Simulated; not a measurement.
# Ga2Tb, a composed functional: a self-consistent calculation at fixed positions

Program: an electronic-structure code (development build), plane waves with its own PAW datasets. The cell is disordered. It was generated, and needn't be a real material.

## Input

Lengths are in Å, energies in eV and positions fractional. Keys for the starting density, mixing and convergence are left out.

```yaml
crystal:
  lattice:
    - [4.025656, -0.373954, 0.078759]
    - [0.242942, 4.172496, 0.143109]
    - [-0.531672, 0.290166, 4.11282]
  atoms:
    - { symbol: Ga, position: [0.5039, 0.316167, 0.467541] }
    - { symbol: Ga, position: [0.939954, 0.257767, 0.10187] }
    - { symbol: Tb, position: [0.044264, 0.786205, 0.643207] }
kpoints:
  mp_grid: { grid: [5, 4, 5], shift: [0.0, 0.0, 0.0] }
magnetization:
  spin_polarized: false
scf:
  occupations: { method: fermi_dirac }
  lower_state_search: "off"
hamiltonian:
  pseudopotentials: { kind: paw }
  xc:
    exchange: { pbe: { weight: 1.0, kappa: 0.813, mu: 0.1116 } }
    correlation: pbesol
basis:
  ecutwfc: 420
```

## Result

- Free energy: -17292.2576 eV per cell, -5764.0859 eV per atom (its zero depends on the PAW datasets)
- Energy extrapolated to zero smearing: -17291.8418 eV per cell
- Valence electrons: 45
- k-points at the start of the run: 51
- Spin: not polarised

Electrons near each atom are the smooth valence density's integral over a sphere (radii in Å: Ga 1.40, Tb 1.40). The spheres may overlap, only waves up to 11 Å⁻¹ are summed, and the values aren't ionic charges.

| Atom | Electrons |
|---|---|
| Ga 1 | 12.08 |
| Ga 2 | 12.12 |
| Tb 3 | 16.92 |

Long-wave Fourier components of the smooth valence density, as its integral over the cell times exp(-iG·r), in electrons:

| h k l | d, Å | Re | Im |
|---|---|---|---|
| 0 1 0 | 4.162 | -1.56 | -6.33 |
| 0 0 1 | 4.112 | -10.7 | 2.66 |
| 1 0 0 | 4.016 | 12.8 | 0.27 |
| 0 1 1 | 3.071 | -14.5 | -3.24 |
| 1 0 -1 | 3.049 | 4.12 | -1.17 |
| 1 -1 0 | 2.924 | -0.81 | -11.5 |
| 1 1 0 | 2.857 | 12.0 | 9.36 |
| 0 1 -1 | 2.798 | 16.7 | -8.66 |
| 1 0 1 | 2.725 | 12.6 | 9.34 |
| 1 -1 -1 | 2.567 | -16.4 | 18.8 |
| 1 1 -1 | 2.364 | 5.37 | -19.4 |
| 1 1 1 | 2.329 | -13.4 | -16.4 |
| 1 -1 1 | 2.233 | 4.66 | 18.7 |
| 0 2 0 | 2.081 | -19.2 | 9.51 |

This state isn't known to be the ground state.
